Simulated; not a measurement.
# Li2P2H4O4, a composed functional: a self-consistent calculation at fixed positions

Program: an electronic-structure code (development build), plane waves with its own PAW datasets. The cell is a known structure type with other elements put in, at an estimated volume, with no exact symmetry. It was generated, and needn't be a real material.

## Input

Lengths are in Å, energies in eV and positions fractional. Keys for the starting density, mixing and convergence are left out.

```yaml
crystal:
  lattice:
    - [0.01476565, 5.13738819, -0.05987696]
    - [4.77728196, -2.55568882, 0.03985128]
    - [2.08371468, 0.07575856, -6.60260119]
  atoms:
    - { symbol: Li, position: [0.274025, 0.008701, 0.993243] }
    - { symbol: Li, position: [0.734783, 0.989971, 0.99472] }
    - { symbol: P, position: [0.810751, 0.613513, 0.727342] }
    - { symbol: P, position: [0.198363, 0.381012, 0.271907] }
    - { symbol: H, position: [0.678402, 0.695042, 0.565129] }
    - { symbol: H, position: [0.988866, 0.337531, 0.419648] }
    - { symbol: H, position: [0.351408, 0.336913, 0.420589] }
    - { symbol: H, position: [0.0339, 0.686559, 0.591122] }
    - { symbol: O, position: [0.910193, 0.828211, 0.871172] }
    - { symbol: O, position: [0.078069, 0.172371, 0.14657] }
    - { symbol: O, position: [0.651279, 0.28535, 0.850843] }
    - { symbol: O, position: [0.361584, 0.709611, 0.163848] }
kpoints:
  mp_grid: { grid: [4, 4, 3], shift: [0.0, 0.5, 0.0] }
magnetization:
  spin_polarized: false
scf:
  occupations: { method: fermi_dirac }
  lower_state_search: "off"
hamiltonian:
  pseudopotentials: { kind: paw }
  xc:
    exchange: { pbe: { weight: 1.0, kappa: 0.46, mu: 0.1988 } }
    correlation: pbe
basis:
  ecutwfc: 420
```

## Result

- Free energy: -4227.7598 eV per cell, -352.3133 eV per atom (its zero depends on the PAW datasets)
- Energy extrapolated to zero smearing: -4227.7598 eV per cell
- Valence electrons: 44
- k-points at the start of the run: 24
- Spin: not polarised

Electrons near each atom are the smooth valence density's integral over a sphere (radii in Å: Li 1.40, P 1.39, H 0.66, O 0.95). The spheres may overlap, only waves up to 11 Å⁻¹ are summed, and the values aren't ionic charges.

| Atom | Electrons |
|---|---|
| Li 1 | 3.59 |
| Li 2 | 3.87 |
| P 3 | 7.15 |
| P 4 | 7.88 |
| H 5 | 0.76 |
| H 6 | 0.82 |
| H 7 | 0.81 |
| H 8 | 0.85 |
| O 9 | 5.76 |
| O 10 | 5.86 |
| O 11 | 5.85 |
| O 12 | 5.88 |

Long-wave Fourier components of the smooth valence density, as its integral over the cell times exp(-iG·r), in electrons:

| h k l | d, Å | Re | Im |
|---|---|---|---|
| 0 0 1 | 6.606 | 14.7 | -0.59 |
| 0 1 0 | 4.566 | 1.23 | 0.02 |
| 1 -1 0 | 4.479 | 4.99 | 0.70 |
| 1 0 0 | 4.474 | 4.98 | 0.53 |
| 0 1 1 | 4.425 | 4.55 | 0.24 |
| 1 0 1 | 4.028 | -15.2 | 1.16 |
| 1 -1 -1 | 3.948 | -15.2 | 0.53 |
| 1 -1 1 | 3.506 | 15.8 | -0.74 |
| 1 0 -1 | 3.448 | 15.3 | 0.67 |
| 0 1 -1 | 3.320 | 9.65 | -0.35 |
| 0 0 2 | 3.303 | -3.43 | 0.84 |
| 0 1 2 | 3.162 | 8.94 | 0.52 |
| 1 0 2 | 2.897 | -9.41 | 0.91 |
| 1 -1 -2 | 2.836 | -8.86 | -0.99 |

This state isn't known to be the ground state.
